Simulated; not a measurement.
# Rh4Mg4Tb4, PBE: a self-consistent calculation at fixed positions

Program: an electronic-structure code (development build), plane waves with its own PAW datasets. The cell is a known structure type with other elements put in, then strained and with its atoms displaced. It was generated, and needn't be a real material.

## Input

Lengths are in Å, energies in eV and positions fractional. Keys for the starting density, mixing and convergence are left out.

```yaml
crystal:
  lattice:
    - [7.040654, -0.090533, 0.112442]
    - [-0.052188, 4.065952, -0.09584]
    - [0.13548, -0.200323, 8.375703]
  atoms:
    - { symbol: Rh, position: [0.230003, 0.222398, 0.358994] }
    - { symbol: Rh, position: [0.228761, 0.774339, 0.872415] }
    - { symbol: Rh, position: [0.762412, 0.232675, 0.117897] }
    - { symbol: Rh, position: [0.739969, 0.753796, 0.625579] }
    - { symbol: Mg, position: [0.152178, 0.264737, 0.058287] }
    - { symbol: Mg, position: [0.356014, 0.716848, 0.554868] }
    - { symbol: Mg, position: [0.635189, 0.208001, 0.453917] }
    - { symbol: Mg, position: [0.869982, 0.75372, 0.942783] }
    - { symbol: Tb, position: [0.034135, 0.286969, 0.684897] }
    - { symbol: Tb, position: [0.463893, 0.713041, 0.185964] }
    - { symbol: Tb, position: [0.540343, 0.2593, 0.824343] }
    - { symbol: Tb, position: [0.95653, 0.747484, 0.298846] }
kpoints:
  mp_grid: { grid: [3, 5, 2], shift: [0.5, 0.5, 0.5] }
magnetization:
  spin_polarized: false
scf:
  occupations: { method: fermi_dirac }
  lower_state_search: "off"
hamiltonian:
  pseudopotentials: { kind: paw }
  xc: pbe
basis:
  ecutwfc: 420
```

## Result

- Free energy: -73067.6403 eV per cell, -6088.9700 eV per atom (its zero depends on the PAW datasets)
- Energy extrapolated to zero smearing: -73065.9697 eV per cell
- Valence electrons: 184
- k-points at the start of the run: 15
- Spin: not polarised

Electrons near each atom are the smooth valence density's integral over a sphere (radii in Å: Rh 1.40, Mg 1.40, Tb 1.40). The spheres may overlap, only waves up to 11 Å⁻¹ are summed, and the values aren't ionic charges.

| Atom | Electrons |
|---|---|
| Rh 1 | 16.32 |
| Rh 2 | 16.36 |
| Rh 3 | 16.34 |
| Rh 4 | 16.32 |
| Mg 5 | 9.33 |
| Mg 6 | 9.14 |
| Mg 7 | 9.18 |
| Mg 8 | 9.33 |
| Tb 9 | 16.94 |
| Tb 10 | 16.93 |
| Tb 11 | 16.94 |
| Tb 12 | 16.99 |

Long-wave Fourier components of the smooth valence density, as its integral over the cell times exp(-iG·r), in electrons:

| h k l | d, Å | Re | Im |
|---|---|---|---|
| 0 0 1 | 8.366 | 3.77 | -1.01 |
| 1 0 0 | 7.036 | 4.09 | 0.46 |
| 1 0 1 | 5.470 | -2.78 | -1.69 |
| 1 0 -1 | 5.304 | 0.54 | 0.64 |
| 0 0 2 | 4.183 | -16.7 | -2.04 |
| 0 1 0 | 4.062 | -1.63 | 0.29 |
| 0 1 -1 | 3.723 | -3.20 | 0.99 |
| 1 0 2 | 3.646 | 21.5 | 3.34 |
| 0 1 1 | 3.588 | 2.20 | -3.53 |
| 1 -1 0 | 3.556 | 1.01 | 2.35 |
| 1 0 -2 | 3.547 | -28.1 | 2.03 |
| 2 0 0 | 3.518 | -7.32 | -4.89 |
| 1 1 0 | 3.481 | -0.03 | 2.11 |
| 1 -1 1 | 3.341 | -9.68 | -11.8 |

This state isn't known to be the ground state.
